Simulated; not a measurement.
# Au2Cu2Se10K2, a composed functional: a self-consistent calculation at fixed positions

Program: an electronic-structure code (development build), plane waves with its own PAW datasets. The cell is a known structure type with other elements put in, at an estimated volume. It was generated, and needn't be a real material.

## Input

Lengths are in Å, energies in eV and positions fractional. Keys for the starting density, mixing and convergence are left out.

```yaml
crystal:
  lattice:
    - [6.21057985, 0.0, 0.0]
    - [0.0, 7.34556465, 0.0]
    - [-1.92547216, 0.0, 8.75026771]
  atoms:
    - { symbol: Au, position: [0.5, 0.0, 0.5] }
    - { symbol: Au, position: [0.5, 0.5, 0.5] }
    - { symbol: Cu, position: [0.1188, 0.25, 0.6075] }
    - { symbol: Cu, position: [0.8812, 0.75, 0.3925] }
    - { symbol: Se, position: [0.72847, 0.25, 0.63669] }
    - { symbol: Se, position: [0.27153, 0.75, 0.36331] }
    - { symbol: Se, position: [0.7201, 0.25, 0.89906] }
    - { symbol: Se, position: [0.2799, 0.75, 0.10094] }
    - { symbol: Se, position: [0.0389, 0.75, 0.66621] }
    - { symbol: Se, position: [0.9611, 0.25, 0.33379] }
    - { symbol: Se, position: [0.31551, 0.98614, 0.71983] }
    - { symbol: Se, position: [0.68449, 0.48614, 0.28017] }
    - { symbol: Se, position: [0.68449, 0.01386, 0.28017] }
    - { symbol: Se, position: [0.31551, 0.51386, 0.71983] }
    - { symbol: K, position: [0.2612, 0.25, 0.0455] }
    - { symbol: K, position: [0.7388, 0.75, 0.9545] }
kpoints:
  mp_grid: { grid: [3, 3, 2], shift: [0.0, 0.5, 0.5] }
magnetization:
  spin_polarized: false
scf:
  occupations: { method: fermi_dirac }
  lower_state_search: "off"
hamiltonian:
  pseudopotentials: { kind: paw }
  xc: { exchange: rpbe, correlation: lda }
basis:
  ecutwfc: 420
```

## Result

- Free energy: -98099.7204 eV per cell, -6131.2325 eV per atom (its zero depends on the PAW datasets)
- Energy extrapolated to zero smearing: -98099.5894 eV per cell
- Valence electrons: 254
- k-points at the start of the run: 6
- Spin: not polarised

Electrons near each atom are the smooth valence density's integral over a sphere (radii in Å: Au 1.40, Cu 1.40, Se 1.40, K 1.40). The spheres may overlap, only waves up to 11 Å⁻¹ are summed, and the values aren't ionic charges.

| Atom | Electrons |
|---|---|
| Au 1 | 18.06 |
| Au 2 | 18.06 |
| Cu 3 | 18.64 |
| Cu 4 | 18.64 |
| Se 5 | 15.24 |
| Se 6 | 15.24 |
| Se 7 | 15.00 |
| Se 8 | 15.00 |
| Se 9 | 15.08 |
| Se 10 | 15.08 |
| Se 11 | 15.11 |
| Se 12 | 15.11 |
| Se 13 | 15.11 |
| Se 14 | 15.11 |
| K 15 | 7.81 |
| K 16 | 7.81 |

Long-wave Fourier components of the smooth valence density, as its integral over the cell times exp(-iG·r), in electrons:

| h k l | d, Å | Re | Im |
|---|---|---|---|
| 0 0 1 | 8.750 | -70.4 | 0.00 |
| 1 0 0 | 6.066 | -12.9 | 0.00 |
| 0 1 1 | 5.626 | 26.7 | 0.00 |
| 0 1 -1 | 5.626 | -26.7 | 0.00 |
| 1 0 -1 | 5.578 | -29.3 | 0.00 |
| 1 1 0 | 4.677 | 27.4 | 0.00 |
| 1 -1 0 | 4.677 | -27.4 | 0.00 |
| 1 0 1 | 4.548 | 28.0 | 0.00 |
| 1 1 -1 | 4.442 | 15.3 | 0.00 |
| 1 -1 -1 | 4.442 | -15.3 | 0.00 |
| 0 0 2 | 4.375 | -9.32 | 0.00 |
| 1 0 -2 | 3.977 | 31.4 | 0.00 |
| 1 1 1 | 3.867 | -4.00 | 0.00 |
| 1 -1 1 | 3.867 | 4.00 | 0.00 |

This state isn't known to be the ground state.
